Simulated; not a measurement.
# Sr16S15, r2SCAN: a self-consistent calculation at fixed positions

Program: an electronic-structure code (development build), plane waves with its own PAW datasets. The cell is a crystal's, with a point defect. It was generated, and needn't be a real material.

## Input

Lengths are in Å, energies in eV and positions fractional. Keys for the starting density, mixing and convergence are left out.

```yaml
crystal:
  lattice:
    - [-6.07185853, 6.07185853, 6.07185853]
    - [6.07185853, -6.07185853, 6.07185853]
    - [6.07185853, 6.07185853, -6.07185853]
  atoms:
    - { symbol: Sr, position: [0.001947794, 0.001947794, 0.0], spin: 0.1667 }
    - { symbol: Sr, position: [0.001947794, 0.25, 0.751947794], spin: 0.1667 }
    - { symbol: Sr, position: [0.0, 0.5, 0.5] }
    - { symbol: Sr, position: [0.0, 0.75, 0.25] }
    - { symbol: Sr, position: [0.25, 0.001947794, 0.751947794], spin: 0.1667 }
    - { symbol: Sr, position: [0.25, 0.25, 0.5] }
    - { symbol: Sr, position: [0.25, 0.498052206, 0.248052206], spin: 0.1667 }
    - { symbol: Sr, position: [0.25, 0.75, 0.0] }
    - { symbol: Sr, position: [0.5, 0.0, 0.5] }
    - { symbol: Sr, position: [0.498052206, 0.25, 0.248052206], spin: 0.1667 }
    - { symbol: Sr, position: [0.498052206, 0.498052206, 0.0], spin: 0.1667 }
    - { symbol: Sr, position: [0.5, 0.75, 0.75] }
    - { symbol: Sr, position: [0.75, 0.0, 0.25] }
    - { symbol: Sr, position: [0.75, 0.25, 0.0] }
    - { symbol: Sr, position: [0.75, 0.5, 0.75] }
    - { symbol: Sr, position: [0.75, 0.75, 0.5] }
    - { symbol: S, position: [0.5, 0.5, 0.5] }
    - { symbol: S, position: [0.5, 0.75, 0.25] }
    - { symbol: S, position: [0.5, 0.0, 0.0] }
    - { symbol: S, position: [0.5, 0.25, 0.75] }
    - { symbol: S, position: [0.75, 0.5, 0.25] }
    - { symbol: S, position: [0.75, 0.75, 0.0] }
    - { symbol: S, position: [0.75, 0.0, 0.75] }
    - { symbol: S, position: [0.75, 0.25, 0.5] }
    - { symbol: S, position: [0.0, 0.5, 0.0] }
    - { symbol: S, position: [0.0, 0.75, 0.75] }
    - { symbol: S, position: [0.0, 0.0, 0.5] }
    - { symbol: S, position: [0.0, 0.25, 0.25] }
    - { symbol: S, position: [0.25, 0.5, 0.75] }
    - { symbol: S, position: [0.25, 0.75, 0.5] }
    - { symbol: S, position: [0.25, 0.0, 0.25] }
kpoints:
  mp_grid: { grid: [2, 2, 2], shift: [0.5, 0.5, 0.5] }
magnetization:
  spin_polarized: true
scf:
  occupations: { method: fermi_dirac, width: 0.0205 }
hamiltonian:
  pseudopotentials: { kind: paw }
  xc: r2scan
basis:
  ecutwfc: 500
total_charge: 1
```

## Result

- Free energy: -70550.1482 eV per cell, -2275.8112 eV per atom (its zero depends on the PAW datasets)
- Energy extrapolated to zero smearing: -70550.1482 eV per cell
- Valence electrons: 249
- k-points at the start of the run: 2
- Spin: collinear

Electrons near each atom are the smooth valence density's integral over a sphere (radii in Å: Sr 1.40, S 1.32). The spheres may overlap, only waves up to 11 Å⁻¹ are summed, and the values aren't ionic charges. The spin moments are the program's own, from other spheres that don't overlap.

| Atom | Electrons | Spin moment, μB |
|---|---|---|
| Sr 1 | 7.99 | 0.02 |
| Sr 2 | 7.99 | 0.02 |
| Sr 3 | 8.00 | 0.00 |
| Sr 4 | 8.00 | 0.00 |
| Sr 5 | 7.99 | 0.02 |
| Sr 6 | 8.00 | 0.00 |
| Sr 7 | 7.99 | 0.02 |
| Sr 8 | 8.00 | 0.00 |
| Sr 9 | 8.00 | 0.00 |
| Sr 10 | 7.99 | 0.02 |
| Sr 11 | 7.99 | 0.02 |
| Sr 12 | 8.00 | 0.00 |
| Sr 13 | 8.00 | 0.00 |
| Sr 14 | 8.00 | 0.00 |
| Sr 15 | 8.00 | 0.00 |
| Sr 16 | 8.00 | 0.00 |
| S 17 | 5.37 | 0.01 |
| S 18 | 5.37 | 0.01 |
| S 19 | 5.37 | 0.01 |
| S 20 | 5.37 | 0.01 |
| S 21 | 5.37 | 0.01 |
| S 22 | 5.36 | 0.01 |
| S 23 | 5.37 | 0.01 |
| S 24 | 5.36 | 0.01 |
| S 25 | 5.37 | 0.01 |
| S 26 | 5.37 | 0.01 |
| S 27 | 5.37 | 0.01 |
| S 28 | 5.37 | 0.01 |
| S 29 | 5.37 | 0.01 |
| S 30 | 5.36 | 0.01 |
| S 31 | 5.37 | 0.01 |

Long-wave Fourier components of the smooth valence density, as its integral over the cell times exp(-iG·r), in electrons:

| h k l | d, Å | Re | Im |
|---|---|---|---|
| 1 0 0 | 8.587 | 0.00 | 5.27 |
| 0 0 1 | 8.587 | -5.27 | 0.00 |
| 0 1 0 | 8.587 | 0.00 | 5.27 |
| 0 1 -1 | 8.587 | 0.00 | 5.27 |
| 1 0 -1 | 8.587 | 0.00 | 5.27 |
| 1 -1 0 | 8.587 | -5.27 | 0.00 |
| 1 1 -1 | 6.072 | 5.24 | 0.00 |
| 1 -1 1 | 6.072 | -5.24 | 0.00 |
| 1 -1 -1 | 6.072 | -5.24 | 0.00 |
| 0 1 1 | 4.958 | 0.00 | 4.37 |
| 0 1 -2 | 4.958 | 0.00 | 4.37 |
| 0 2 -1 | 4.958 | 4.37 | 0.00 |
| 1 0 1 | 4.958 | 0.00 | 4.37 |
| 1 1 0 | 4.958 | 4.37 | 0.00 |

This state isn't known to be the ground state.
